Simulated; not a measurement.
# Cu2F4, r2SCAN: a self-consistent calculation at fixed positions

Program: an electronic-structure code (development build), plane waves with its own PAW datasets. The cell is strained, with displaced atoms. It was generated, and needn't be a real material.

## Input

Lengths are in Å, energies in eV and positions fractional. Keys for the starting density, mixing and convergence are left out.

```yaml
crystal:
  lattice:
    - [3.44637, -0.015095, -0.014185]
    - [-0.020843, 4.679821, 0.047717]
    - [0.541228, 0.045488, 4.735093]
  atoms:
    - { symbol: Cu, position: [0.988369, 0.002034, 0.002876], spin: 1.0 }
    - { symbol: Cu, position: [0.474504, 0.52673, 0.509823], spin: -1.0 }
    - { symbol: F, position: [0.945907, 0.313284, 0.278482] }
    - { symbol: F, position: [0.553752, 0.800071, 0.191531] }
    - { symbol: F, position: [0.046731, 0.720183, 0.709073] }
    - { symbol: F, position: [0.476783, 0.212228, 0.787206] }
kpoints:
  mp_grid: { grid: [5, 4, 4], shift: [0.5, 0.5, 0.5] }
magnetization:
  spin_polarized: true
scf:
  occupations: { method: methfessel_paxton, width: 0.0133 }
hamiltonian:
  pseudopotentials: { kind: paw }
  xc: r2scan
basis:
  ecutwfc: 500
```

## Result

- Free energy: -16500.4423 eV per cell, -2750.0737 eV per atom (its zero depends on the PAW datasets)
- Energy extrapolated to zero smearing: -16500.4423 eV per cell
- Valence electrons: 66
- k-points at the start of the run: 40
- Spin: collinear
- Total spin moment of the cell: about 0.0 μB

Electrons near each atom are the smooth valence density's integral over a sphere (radii in Å: Cu 1.40, F 0.96). The spheres may overlap, only waves up to 11 Å⁻¹ are summed, and the values aren't ionic charges. The spin moments are the program's own, from other spheres that don't overlap.

| Atom | Electrons | Spin moment, μB |
|---|---|---|
| Cu 1 | 18.50 | 0.74 |
| Cu 2 | 18.43 | -0.74 |
| F 3 | 6.69 | 0.01 |
| F 4 | 6.74 | 0.01 |
| F 5 | 6.73 | 0.00 |
| F 6 | 6.71 | -0.02 |

Long-wave Fourier components of the smooth valence density, as its integral over the cell times exp(-iG·r), in electrons:

| h k l | d, Å | Re | Im |
|---|---|---|---|
| 0 0 1 | 4.737 | 1.05 | 0.85 |
| 0 1 0 | 4.679 | 0.04 | 2.75 |
| 1 0 0 | 3.425 | -0.03 | 0.04 |
| 0 1 1 | 3.363 | 31.0 | -2.88 |
| 0 1 -1 | 3.296 | 31.4 | -2.12 |
| 1 0 1 | 2.933 | 28.7 | 2.25 |
| 1 -1 0 | 2.779 | 20.6 | 4.93 |
| 1 1 0 | 2.749 | 22.7 | 1.41 |
| 1 0 -1 | 2.642 | 16.4 | 5.17 |
| 1 1 1 | 2.488 | -18.9 | 2.54 |
| 1 -1 1 | 2.481 | 18.4 | -1.01 |
| 0 0 2 | 2.368 | 9.37 | -3.76 |
| 0 2 0 | 2.340 | 9.27 | -2.29 |
| 1 -1 -1 | 2.320 | -14.2 | -2.97 |

This state isn't known to be the ground state.
